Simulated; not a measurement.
# Na4Ag2Sb2, r2SCAN: a self-consistent calculation at fixed positions

Program: an electronic-structure code (development build), plane waves with its own PAW datasets. The cell is disordered. It was generated, and needn't be a real material.

## Input

Lengths are in Å, energies in eV and positions fractional. Keys for the starting density, mixing and convergence are left out.

```yaml
crystal:
  lattice:
    - [6.163741, 0.353602, -0.417672]
    - [0.757982, 5.722765, -0.159256]
    - [-0.133649, 0.577481, 6.498479]
  atoms:
    - { symbol: Na, position: [0.467954, 0.793566, 0.634065] }
    - { symbol: Na, position: [0.621598, 0.27193, 0.46577] }
    - { symbol: Na, position: [0.964078, 0.876279, 0.75484] }
    - { symbol: Na, position: [0.32904, 0.654258, 0.127707] }
    - { symbol: Ag, position: [0.243773, 0.361174, 0.753779] }
    - { symbol: Ag, position: [0.808113, 0.429631, 0.926485] }
    - { symbol: Sb, position: [0.605027, 0.033901, 0.056758] }
    - { symbol: Sb, position: [0.101705, 0.197847, 0.354095] }
kpoints:
  mp_grid: { grid: [3, 3, 3], shift: [0.5, 0.0, 0.5] }
magnetization:
  spin_polarized: false
scf:
  occupations: { method: fermi_dirac, width: 0.0272 }
  lower_state_search: "off"
hamiltonian:
  pseudopotentials: { kind: paw }
  xc: r2scan
basis:
  ecutwfc: 500
```

## Result

- Free energy: -34160.6929 eV per cell, -4270.0866 eV per atom (its zero depends on the PAW datasets)
- Energy extrapolated to zero smearing: -34160.6898 eV per cell
- Valence electrons: 104
- k-points at the start of the run: 14
- Spin: not polarised

Electrons near each atom are the smooth valence density's integral over a sphere (radii in Å: Na 1.40, Ag 1.40, Sb 1.40). The spheres may overlap, only waves up to 11 Å⁻¹ are summed, and the values aren't ionic charges.

| Atom | Electrons |
|---|---|
| Na 1 | 8.26 |
| Na 2 | 8.28 |
| Na 3 | 8.27 |
| Na 4 | 8.22 |
| Ag 5 | 17.96 |
| Ag 6 | 17.92 |
| Sb 7 | 13.02 |
| Sb 8 | 12.99 |

Long-wave Fourier components of the smooth valence density, as the integral over the cell of the density times exp(-iG·r), in electrons:

| h k l | d, Å | Re | Im |
|---|---|---|---|
| 0 0 1 | 6.485 | 12.7 | 16.5 |
| 1 0 0 | 6.048 | -2.73 | -2.24 |
| 0 1 0 | 5.655 | -7.23 | -22.8 |
| 1 0 -1 | 4.650 | -3.37 | 10.8 |
| 1 1 0 | 4.603 | -5.48 | -3.85 |
| 0 1 1 | 4.429 | -10.1 | -7.93 |
| 1 0 1 | 4.227 | 0.65 | 19.0 |
| 0 1 -1 | 4.112 | -5.26 | 17.5 |
| 1 -1 0 | 3.779 | -5.35 | 13.4 |
| 1 1 -1 | 3.774 | 2.92 | 10.8 |
| 1 1 1 | 3.733 | -10.4 | -6.92 |
| 1 -1 -1 | 3.433 | -21.0 | -11.2 |
| 0 0 2 | 3.243 | -2.34 | 3.97 |
| 1 -1 1 | 3.120 | -13.5 | 7.12 |

This state isn't known to be the ground state.
